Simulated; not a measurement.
# Al4Cu2Mg2, a composed functional: a self-consistent calculation at fixed positions

Program: an electronic-structure code (development build), plane waves with its own PAW datasets. The cell is strained, with displaced atoms. It was generated, and needn't be a real material.

## Input

Lengths are in Å, energies in eV and positions fractional. Keys for the starting density, mixing and convergence are left out.

```yaml
crystal:
  lattice:
    - [4.029459, -0.032888, 0.03715]
    - [2.052705, -4.603859, -0.001201]
    - [-0.065968, -0.030413, -6.986348]
  atoms:
    - { symbol: Al, position: [0.325254, 0.343561, 0.956379] }
    - { symbol: Al, position: [0.596051, 0.813624, 0.427758] }
    - { symbol: Al, position: [0.659045, 0.720813, 0.065232] }
    - { symbol: Al, position: [0.405071, 0.312981, 0.568852] }
    - { symbol: Cu, position: [0.768943, 0.41828, 0.751087] }
    - { symbol: Cu, position: [0.161299, 0.58517, 0.277293] }
    - { symbol: Mg, position: [0.124083, 0.83031, 0.72789] }
    - { symbol: Mg, position: [0.937775, 0.111297, 0.221678] }
kpoints:
  mp_grid: { grid: [3, 3, 2], shift: [0, 0, 0] }
magnetization:
  spin_polarized: false
scf:
  occupations: { method: fermi_dirac }
hamiltonian:
  pseudopotentials: { kind: paw }
  xc: { preset: r2scan0, exx: 0.068 }
basis:
  ecutwfc: 500
```

## Result

The hybrid ran on the mesh above. Its free energy and density were then corrected to a 5×4×3 mesh, by adding the change that an r2SCAN run showed between the two meshes.

- Free energy: -19275.3261 eV per cell, -2409.4158 eV per atom (its zero depends on the PAW datasets)
- Valence electrons: 70
- k-points at the start of the run: 10
- Spin: not polarised

Electrons near each atom are the smooth valence density's integral over a sphere (radii in Å: Al 1.40, Cu 1.40, Mg 1.40). The spheres may overlap, only waves up to 11 Å⁻¹ are summed, and the values aren't ionic charges.

| Atom | Electrons |
|---|---|
| Al 1 | 2.23 |
| Al 2 | 2.25 |
| Al 3 | 2.26 |
| Al 4 | 2.44 |
| Cu 5 | 18.92 |
| Cu 6 | 18.94 |
| Mg 7 | 9.04 |
| Mg 8 | 9.03 |

Long-wave Fourier components of the smooth valence density, as the integral over the cell of the density times exp(-iG·r), in electrons:

| h k l | d, Å | Re | Im |
|---|---|---|---|
| 0 0 1 | 6.985 | -2.44 | -0.01 |
| 0 1 0 | 4.587 | -19.9 | 2.47 |
| 0 1 1 | 3.850 | 7.81 | -6.19 |
| 0 1 -1 | 3.819 | -3.77 | -0.15 |
| 1 1 0 | 3.711 | 18.2 | 1.73 |
| 1 0 0 | 3.666 | 20.2 | -0.25 |
| 0 0 2 | 3.493 | -42.1 | 0.53 |
| 1 1 -1 | 3.296 | -23.7 | -10.2 |
| 1 0 -1 | 3.274 | 18.7 | 11.1 |
| 1 1 1 | 3.259 | 24.0 | 3.12 |
| 1 0 1 | 3.219 | -19.5 | -4.12 |
| 0 1 2 | 2.791 | 13.1 | -8.37 |
| 0 1 -2 | 2.767 | 17.7 | 5.26 |
| 1 1 -2 | 2.561 | -12.6 | 3.92 |

This state isn't known to be the ground state.
